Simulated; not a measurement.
# B2Ru3Sb, PBEsol: a self-consistent calculation at fixed positions

Program: an electronic-structure code (development build), plane waves with its own PAW datasets. The cell is a known structure type with other elements put in, then strained and with its atoms displaced. It was generated, and needn't be a real material.

## Input

Lengths are in Å, energies in eV and positions fractional. Keys for the starting density, mixing and convergence are left out.

```yaml
crystal:
  lattice:
    - [5.522399, -0.131103, 0.04747]
    - [-2.874738, 4.984044, 0.08696]
    - [0.025699, 0.069197, 2.980063]
  atoms:
    - { symbol: B, position: [0.336953, 0.695058, 0.057663] }
    - { symbol: B, position: [0.668218, 0.336435, 0.94512] }
    - { symbol: Ru, position: [0.501188, 0.009251, 0.450234] }
    - { symbol: Ru, position: [0.492637, 0.491234, 0.498487] }
    - { symbol: Ru, position: [0.999038, 0.496267, 0.528176] }
    - { symbol: Sb, position: [0.980302, 0.002028, 0.010906] }
kpoints:
  mp_grid: { grid: [4, 4, 6], shift: [0.5, 0.5, 0.0] }
magnetization:
  spin_polarized: false
scf:
  occupations: { method: fermi_dirac }
  lower_state_search: "off"
hamiltonian:
  pseudopotentials: { kind: paw }
  xc: pbesol
basis:
  ecutwfc: 420
```

## Result

- Free energy: -24161.7907 eV per cell, -4026.9651 eV per atom (its zero depends on the PAW datasets)
- Energy extrapolated to zero smearing: -24161.7133 eV per cell
- Valence electrons: 69
- k-points at the start of the run: 48
- Spin: not polarised

Electrons near each atom are the smooth valence density's integral over a sphere (radii in Å: B 1.15, Ru 1.40, Sb 1.40). The spheres may overlap, only waves up to 11 Å⁻¹ are summed, and the values aren't ionic charges.

| Atom | Electrons |
|---|---|
| B 1 | 3.16 |
| B 2 | 3.27 |
| Ru 3 | 15.52 |
| Ru 4 | 15.33 |
| Ru 5 | 15.53 |
| Sb 6 | 12.95 |

Long-wave Fourier components of the smooth valence density, as its integral over the cell times exp(-iG·r), in electrons:

| h k l | d, Å | Re | Im |
|---|---|---|---|
| 1 -1 0 | 4.910 | -3.79 | 0.84 |
| 0 1 0 | 4.910 | -3.10 | -1.75 |
| 1 0 0 | 4.716 | -3.45 | 1.06 |
| 0 0 1 | 2.977 | -16.8 | -1.99 |
| 1 -2 0 | 2.876 | 1.59 | 0.95 |
| 2 -1 0 | 2.759 | 1.33 | 2.42 |
| 1 1 0 | 2.759 | 1.51 | 1.84 |
| 0 1 1 | 2.600 | 16.1 | -3.50 |
| 1 0 1 | 2.562 | 13.9 | 4.81 |
| 1 -1 -1 | 2.553 | 13.5 | 0.68 |
| 1 -1 1 | 2.539 | 14.5 | 1.79 |
| 0 1 -1 | 2.495 | 14.3 | 5.38 |
| 1 0 -1 | 2.475 | 14.5 | -2.25 |
| 2 -2 0 | 2.455 | 29.7 | 2.22 |

This state isn't known to be the ground state.
